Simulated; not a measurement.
# C2Ba2Si2, r2SCAN: a self-consistent calculation at fixed positions

Program: an electronic-structure code (development build), plane waves with its own PAW datasets. The cell is a known structure type with other elements put in, then strained and with its atoms displaced. It was generated, and needn't be a real material.

## Input

Lengths are in Å, energies in eV and positions fractional. Keys for the starting density, mixing and convergence are left out.

```yaml
crystal:
  lattice:
    - [4.521056, 0.068056, -0.080424]
    - [0.068056, 4.491613, -0.040447]
    - [-0.137296, -0.06905, 7.720865]
  atoms:
    - { symbol: C, position: [0.015643, 0.995559, 0.003585] }
    - { symbol: C, position: [0.531657, 0.517761, 0.031796] }
    - { symbol: Ba, position: [0.458772, 0.017453, 0.649653] }
    - { symbol: Ba, position: [0.971547, 0.474933, 0.343622] }
    - { symbol: Si, position: [0.51498, 0.974937, 0.206575] }
    - { symbol: Si, position: [0.013897, 0.483162, 0.800296] }
kpoints:
  mp_grid: { grid: [4, 4, 3], shift: [0.5, 0.0, 0.0] }
magnetization:
  spin_polarized: false
scf:
  occupations: { method: fermi_dirac }
  lower_state_search: "off"
hamiltonian:
  pseudopotentials: { kind: paw }
  xc: r2scan
total_charge: -1
basis:
  ecutwfc: 500
```

## Result

- Free energy: -13694.2359 eV per cell, -2282.3727 eV per atom (its zero depends on the PAW datasets)
- Energy extrapolated to zero smearing: -13694.1504 eV per cell
- Valence electrons: 37
- k-points at the start of the run: 24
- Spin: not polarised

Electrons near each atom are the smooth valence density's integral over a sphere (radii in Å: C 1.06, Ba 1.40, Si 1.40). The spheres may overlap, only waves up to 11 Å⁻¹ are summed, and the values aren't ionic charges.

| Atom | Electrons |
|---|---|
| C 1 | 3.10 |
| C 2 | 3.13 |
| Ba 3 | 7.45 |
| Ba 4 | 7.45 |
| Si 5 | 2.98 |
| Si 6 | 2.91 |

Long-wave Fourier components of the smooth valence density, as its integral over the cell times exp(-iG·r), in electrons:

| h k l | d, Å | Re | Im |
|---|---|---|---|
| 0 0 1 | 7.716 | -0.06 | -1.06 |
| 1 0 0 | 4.517 | 0.15 | -0.10 |
| 0 1 0 | 4.490 | 0.02 | -1.02 |
| 1 0 -1 | 3.960 | -2.01 | 4.50 |
| 0 1 -1 | 3.910 | -0.55 | -3.90 |
| 0 0 2 | 3.858 | -1.16 | -1.25 |
| 0 1 1 | 3.852 | 0.10 | 6.10 |
| 1 0 1 | 3.840 | 2.50 | -3.35 |
| 1 1 0 | 3.233 | -5.12 | -2.85 |
| 1 -1 0 | 3.138 | -4.56 | -1.35 |
| 1 1 -1 | 3.022 | 8.44 | 0.56 |
| 1 0 -2 | 2.986 | 1.07 | -7.60 |
| 0 1 -2 | 2.951 | 0.06 | 6.82 |
| 1 1 1 | 2.943 | 6.78 | -0.42 |

This state isn't known to be the ground state.
